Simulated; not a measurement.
# Cd3, PBE: a self-consistent calculation at fixed positions

Program: an electronic-structure code (development build), plane waves with its own PAW datasets. The cell is a crystal's, with a point defect. It was generated, and needn't be a real material.

## Input

Lengths are in Å, energies in eV and positions fractional. Keys for the starting density, mixing and convergence are left out.

```yaml
crystal:
  lattice:
    - [-0.140187, 3.752647, 3.730837]
    - [3.547466, -0.044988, 3.635638]
    - [3.620119, 3.730101, -0.117641]
  atoms:
    - { symbol: Cd, position: [0.281586, 0.17378, 0.285065] }
    - { symbol: Cd, position: [0.72576, 0.744437, 0.740639] }
    - { symbol: Cd, position: [0.524519, 0.518668, 0.544935] }
kpoints:
  mp_grid: { grid: [4, 4, 4], shift: [0.0, 0.0, 0.0] }
magnetization:
  spin_polarized: false
scf:
  occupations: { method: cold, width: 0.1219 }
  lower_state_search: "off"
hamiltonian:
  pseudopotentials: { kind: paw }
  xc: pbe
basis:
  ecutwfc: 420
```

## Result

- Free energy: -24762.4916 eV per cell, -8254.1639 eV per atom (its zero depends on the PAW datasets)
- Energy extrapolated to zero smearing: -24762.4892 eV per cell
- Valence electrons: 60
- k-points at the start of the run: 36
- Spin: not polarised

Electrons near each atom are the smooth valence density's integral over a sphere (radii in Å: Cd 1.40). The spheres may overlap, only waves up to 11 Å⁻¹ are summed, and the values aren't ionic charges.

| Atom | Electrons |
|---|---|
| Cd 1 | 18.59 |
| Cd 2 | 18.64 |
| Cd 3 | 18.70 |

Long-wave Fourier components of the smooth valence density, as its integral over the cell times exp(-iG·r), in electrons:

| h k l | d, Å | Re | Im |
|---|---|---|---|
| 1 0 0 | 4.394 | -21.8 | 2.64 |
| 0 0 1 | 4.358 | -20.1 | 4.90 |
| 0 1 0 | 4.244 | -9.12 | 3.71 |
| 1 1 1 | 4.176 | -10.6 | 8.90 |
| 1 0 1 | 3.763 | -15.0 | -3.46 |
| 1 1 0 | 3.737 | -14.9 | -11.2 |
| 0 1 1 | 3.649 | -15.7 | -11.2 |
| 1 0 -1 | 2.689 | 37.1 | 3.02 |
| 0 1 -1 | 2.661 | 33.8 | 9.63 |
| 1 -1 0 | 2.644 | 33.9 | -6.68 |
| 2 1 1 | 2.643 | 32.7 | -4.88 |
| 1 1 2 | 2.596 | 31.5 | -7.24 |
| 1 2 1 | 2.539 | 30.7 | 2.03 |
| 1 1 -1 | 2.287 | -6.93 | 1.17 |

This state isn't known to be the ground state.
